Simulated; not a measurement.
# Bi2O3Br2Sr2, PBE: a self-consistent calculation at fixed positions

Program: an electronic-structure code (development build), plane waves with its own PAW datasets. The cell is a crystal's, with a point defect. It was generated, and needn't be a real material.

## Input

Lengths are in Å, energies in eV and positions fractional. Keys for the starting density, mixing and convergence are left out.

```yaml
crystal:
  lattice:
    - [5.720989, 0.035878, 0.041483]
    - [2.820606, -6.35069, -0.038881]
    - [-0.040608, -0.052497, -5.632725]
  atoms:
    - { symbol: Bi, position: [0.05322, 0.854283, 0.777083] }
    - { symbol: Bi, position: [0.91939, 0.155853, 0.274127] }
    - { symbol: O, position: [0.211531, 0.987672, 0.011317] }
    - { symbol: O, position: [0.762803, 0.983713, 0.996208] }
    - { symbol: O, position: [0.26298, 0.985266, 0.471728] }
    - { symbol: Br, position: [0.696983, 0.505497, 0.766145] }
    - { symbol: Br, position: [0.248431, 0.495937, 0.224548] }
    - { symbol: Sr, position: [0.391033, 0.212021, 0.751604] }
    - { symbol: Sr, position: [0.627985, 0.815613, 0.263096] }
kpoints:
  mp_grid: { grid: [4, 3, 3], shift: [0.5, 0.0, 0.0] }
magnetization:
  spin_polarized: false
scf:
  occupations: { method: fermi_dirac, width: 0.0109 }
  lower_state_search: "off"
hamiltonian:
  pseudopotentials: { kind: paw }
  xc: pbe
total_charge: 2
basis:
  ecutwfc: 420
```

## Result

- Free energy: -39173.0564 eV per cell, -4352.5618 eV per atom (its zero depends on the PAW datasets)
- Energy extrapolated to zero smearing: -39173.0564 eV per cell
- Valence electrons: 80
- k-points at the start of the run: 18
- Spin: not polarised

Electrons near each atom are the smooth valence density's integral over a sphere (radii in Å: Bi 1.40, O 0.95, Br 1.40, Sr 1.40). The spheres may overlap, only waves up to 11 Å⁻¹ are summed, and the values aren't ionic charges.

| Atom | Electrons |
|---|---|
| Bi 1 | 12.87 |
| Bi 2 | 12.61 |
| O 3 | 5.66 |
| O 4 | 5.74 |
| O 5 | 5.62 |
| Br 6 | 5.96 |
| Br 7 | 5.96 |
| Sr 8 | 7.97 |
| Sr 9 | 8.11 |

Long-wave Fourier components of the smooth valence density, as its integral over the cell times exp(-iG·r), in electrons:

| h k l | d, Å | Re | Im |
|---|---|---|---|
| 0 1 0 | 6.367 | 25.0 | 0.77 |
| 0 0 1 | 5.632 | 6.87 | -1.23 |
| 1 0 0 | 5.242 | 9.91 | -3.36 |
| 1 1 0 | 5.194 | 10.3 | -2.22 |
| 0 1 1 | 4.258 | -0.42 | 0.77 |
| 0 1 -1 | 4.180 | 8.87 | 4.26 |
| 1 0 -1 | 3.877 | -4.08 | 4.66 |
| 1 1 -1 | 3.828 | 10.5 | 5.98 |
| 1 1 1 | 3.808 | -6.65 | 8.97 |
| 1 0 1 | 3.798 | 8.79 | 2.32 |
| 1 -1 0 | 3.429 | 9.97 | -4.23 |
| 1 2 0 | 3.389 | 4.45 | -5.15 |
| 0 2 0 | 3.184 | 6.96 | 4.26 |
| 1 -1 -1 | 2.960 | -24.8 | -1.24 |

This state isn't known to be the ground state.
